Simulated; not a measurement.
# VF3K, PBEsol +U: a self-consistent calculation at fixed positions

Program: an electronic-structure code (development build), plane waves with its own PAW datasets. The cell is a known structure type with other elements put in, at an estimated volume. It was generated, and needn't be a real material.

## Input

Lengths are in Å, energies in eV and positions fractional. Keys for the starting density, mixing and convergence are left out.

```yaml
crystal:
  lattice:
    - [4.22139052, 0.0, 0.0]
    - [0.0, 4.22139052, 0.0]
    - [0.0, 0.0, 4.22139052]
  atoms:
    - { symbol: V, position: [0.0, 0.0, 0.0], spin: 3.0 }
    - { symbol: F, position: [0.5, 0.0, 0.0] }
    - { symbol: F, position: [0.0, 0.5, 0.0] }
    - { symbol: F, position: [0.0, 0.0, 0.5] }
    - { symbol: K, position: [0.5, 0.5, 0.5] }
kpoints:
  mp_grid: { grid: [4, 4, 4], shift: [0.0, 0.0, 0.0] }
magnetization:
  spin_polarized: true
scf:
  occupations: { method: fermi_dirac }
hamiltonian:
  pseudopotentials: { kind: paw }
  xc: pbesol
  hubbard:
    projectors: all-electron-ortho-atomic
    sites: [{ species: V, l: d, u_eff: 3.77 }]
basis:
  ecutwfc: 420
```

## Result

- Free energy: -6806.1520 eV per cell, -1361.2304 eV per atom (its zero depends on the PAW datasets)
- Energy extrapolated to zero smearing: -6806.1520 eV per cell
- Valence electrons: 43
- k-points at the start of the run: 10
- Spin: collinear
- Total spin moment of the cell: about 3.0 μB

Electrons near each atom are the smooth valence density's integral over a sphere (radii in Å: V 1.40, F 0.96, K 1.40). The spheres may overlap, only waves up to 11 Å⁻¹ are summed, and the values aren't ionic charges. The spin moments are the program's own, from other spheres that don't overlap.

| Atom | Electrons | Spin moment, μB |
|---|---|---|
| V 1 | 12.11 | 2.27 |
| F 2 | 6.71 | 0.02 |
| F 3 | 6.71 | 0.02 |
| F 4 | 6.71 | 0.02 |
| K 5 | 7.80 | 0.00 |

Eigenvalues of the Hubbard occupation matrices (spin up; spin down):

- V 1 3d: 0.10 0.10 1.00 1.00 1.00; 0.03 0.03 0.03 0.09 0.09

Long-wave Fourier components of the smooth valence density, as its integral over the cell times exp(-iG·r), in electrons:

| h k l | d, Å | Re | Im |
|---|---|---|---|
| 0 0 1 | 4.221 | 9.87 | 0.00 |
| 0 1 0 | 4.221 | 9.87 | 0.00 |
| 1 0 0 | 4.221 | 9.87 | 0.00 |
| 0 1 1 | 2.985 | 7.83 | 0.00 |
| 0 1 -1 | 2.985 | 7.83 | 0.00 |
| 1 0 1 | 2.985 | 7.83 | 0.00 |
| 1 0 -1 | 2.985 | 7.83 | 0.00 |
| 1 1 0 | 2.985 | 7.83 | 0.00 |
| 1 -1 0 | 2.985 | 7.83 | 0.00 |
| 1 1 1 | 2.437 | -11.3 | 0.00 |
| 1 1 -1 | 2.437 | -11.3 | 0.00 |
| 1 -1 1 | 2.437 | -11.3 | 0.00 |
| 1 -1 -1 | 2.437 | -11.3 | 0.00 |
| 0 0 2 | 2.111 | 22.1 | 0.00 |

This state isn't known to be the ground state.
